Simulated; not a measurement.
# Pr4Au2P4O2, r2SCAN: a self-consistent calculation at fixed positions

Program: an electronic-structure code (development build), plane waves with its own PAW datasets. The cell is strained, with displaced atoms. It was generated, and needn't be a real material.

## Input

Lengths are in Å, energies in eV and positions fractional. Keys for the starting density, mixing and convergence are left out.

```yaml
crystal:
  lattice:
    - [0.04561, 4.240868, 0.003036]
    - [7.5553, -2.039327, -0.019203]
    - [-0.98672, 2.10405, -7.259243]
  atoms:
    - { symbol: Pr, position: [0.117943, 0.945026, 0.681268] }
    - { symbol: Pr, position: [0.873083, 0.052536, 0.310645] }
    - { symbol: Pr, position: [0.168697, 0.621248, 0.276712] }
    - { symbol: Pr, position: [0.842558, 0.381415, 0.732903] }
    - { symbol: Au, position: [0.390376, 0.68914, 0.864858] }
    - { symbol: Au, position: [0.582226, 0.300211, 0.125996] }
    - { symbol: P, position: [0.143121, 0.277234, 0.972742] }
    - { symbol: P, position: [0.840275, 0.730518, 0.02923] }
    - { symbol: P, position: [0.554627, 0.648042, 0.551993] }
    - { symbol: P, position: [0.459482, 0.35884, 0.464184] }
    - { symbol: O, position: [0.293003, 0.917498, 0.348218] }
    - { symbol: O, position: [0.719591, 0.071788, 0.622813] }
kpoints:
  mp_grid: { grid: [5, 3, 3], shift: [0.0, 0.0, 0.5] }
magnetization:
  spin_polarized: false
scf:
  occupations: { method: fermi_dirac, width: 0.1399 }
  lower_state_search: standard
hamiltonian:
  pseudopotentials: { kind: paw }
  xc: r2scan
basis:
  ecutwfc: 500
```

## Result

- Free energy: -58307.8046 eV per cell, -4858.9837 eV per atom (its zero depends on the PAW datasets)
- Energy extrapolated to zero smearing: -58306.7743 eV per cell
- Valence electrons: 122
- k-points at the start of the run: 23
- Spin: not polarised

Electrons near each atom are the smooth valence density's integral over a sphere (radii in Å: Pr 1.40, Au 1.40, P 1.39, O 0.95). The spheres may overlap, only waves up to 11 Å⁻¹ are summed, and the values aren't ionic charges.

| Atom | Electrons |
|---|---|
| Pr 1 | 10.40 |
| Pr 2 | 10.43 |
| Pr 3 | 10.48 |
| Pr 4 | 10.47 |
| Au 5 | 18.19 |
| Au 6 | 18.13 |
| P 7 | 4.78 |
| P 8 | 4.72 |
| P 9 | 4.96 |
| P 10 | 4.80 |
| O 11 | 5.72 |
| O 12 | 5.72 |

Long-wave Fourier components of the smooth valence density, as its integral over the cell times exp(-iG·r), in electrons:

| h k l | d, Å | Re | Im |
|---|---|---|---|
| 0 1 0 | 7.507 | -3.55 | 0.39 |
| 0 0 1 | 7.263 | 4.85 | 0.22 |
| 0 1 -1 | 5.613 | -4.58 | 0.68 |
| 0 1 1 | 4.899 | -26.4 | -3.26 |
| 1 0 0 | 3.989 | -8.67 | -1.47 |
| 1 -1 1 | 3.945 | -12.4 | -1.34 |
| 1 0 1 | 3.909 | -10.0 | 0.19 |
| 1 -1 0 | 3.873 | -13.0 | 0.86 |
| 0 2 0 | 3.753 | -9.55 | -0.52 |
| 0 0 2 | 3.631 | -17.5 | -0.57 |
| 0 2 -1 | 3.535 | -23.4 | -0.44 |
| 0 1 -2 | 3.458 | 21.6 | -0.25 |
| 1 1 0 | 3.252 | 34.1 | 2.52 |
| 1 0 -1 | 3.192 | -11.9 | -2.43 |

This state isn't known to be the ground state.
